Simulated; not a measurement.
# Pb4Mg4Ba2, PBE: a self-consistent calculation at fixed positions

Program: an electronic-structure code (development build), plane waves with its own PAW datasets. The cell is disordered. It was generated, and needn't be a real material.

## Input

Lengths are in Å, energies in eV and positions fractional. Keys for the starting density, mixing and convergence are left out.

```yaml
crystal:
  lattice:
    - [7.164585, -0.383878, 0.798983]
    - [0.010888, 6.913153, 0.890181]
    - [-0.89624, 1.14776, 6.730965]
  atoms:
    - { symbol: Pb, position: [0.75114, 0.156328, 0.594433] }
    - { symbol: Pb, position: [0.392576, 0.496919, 0.336116] }
    - { symbol: Mg, position: [0.665796, 0.293587, 0.143016] }
    - { symbol: Mg, position: [0.055604, 0.440802, 0.085252] }
    - { symbol: Mg, position: [0.404103, 0.567289, 0.859076] }
    - { symbol: Mg, position: [0.141993, 0.123766, 0.465641] }
    - { symbol: Ba, position: [0.877497, 0.827006, 0.232456] }
    - { symbol: Ba, position: [0.33906, 0.026561, 0.945406] }
    - { symbol: Pb, position: [0.058061, 0.455444, 0.645459] }
    - { symbol: Pb, position: [0.470174, 0.878457, 0.460672] }
kpoints:
  mp_grid: { grid: [3, 3, 3], shift: [0.0, 0.5, 0.5] }
magnetization:
  spin_polarized: false
scf:
  occupations: { method: fermi_dirac }
  lower_state_search: "off"
hamiltonian:
  pseudopotentials: { kind: paw }
  xc: pbe
basis:
  ecutwfc: 420
```

## Result

- Free energy: -67219.7836 eV per cell, -6721.9784 eV per atom (its zero depends on the PAW datasets)
- Energy extrapolated to zero smearing: -67219.6756 eV per cell
- Valence electrons: 116
- k-points at the start of the run: 14
- Spin: not polarised

Electrons near each atom are the smooth valence density's integral over a sphere (radii in Å: Pb 1.40, Mg 1.40, Ba 1.40). The spheres may overlap, only waves up to 11 Å⁻¹ are summed, and the values aren't ionic charges.

| Atom | Electrons |
|---|---|
| Pb 1 | 12.03 |
| Pb 2 | 12.09 |
| Mg 3 | 8.88 |
| Mg 4 | 8.90 |
| Mg 5 | 8.86 |
| Mg 6 | 8.92 |
| Ba 7 | 7.37 |
| Ba 8 | 7.39 |
| Pb 9 | 12.09 |
| Pb 10 | 12.13 |

Long-wave Fourier components of the smooth valence density, as its integral over the cell times exp(-iG·r), in electrons:

| h k l | d, Å | Re | Im |
|---|---|---|---|
| 1 0 0 | 7.213 | -6.48 | -10.9 |
| 0 1 0 | 6.668 | -9.88 | -14.5 |
| 0 0 1 | 6.590 | -17.0 | -8.63 |
| 0 1 1 | 5.559 | -9.90 | 2.21 |
| 1 -1 0 | 4.970 | -14.1 | 23.1 |
| 1 0 -1 | 4.914 | -3.12 | -5.33 |
| 1 1 0 | 4.825 | 1.54 | 1.27 |
| 1 0 1 | 4.817 | 3.63 | 4.77 |
| 1 -1 -1 | 4.494 | 9.41 | -2.95 |
| 1 1 1 | 4.317 | 6.03 | 2.40 |
| 0 1 -1 | 4.128 | -15.3 | 1.61 |
| 2 0 0 | 3.606 | 9.28 | 2.88 |
| 1 -1 1 | 3.592 | -8.38 | -23.1 |
| 1 1 -1 | 3.574 | -2.55 | 9.35 |

This state isn't known to be the ground state.
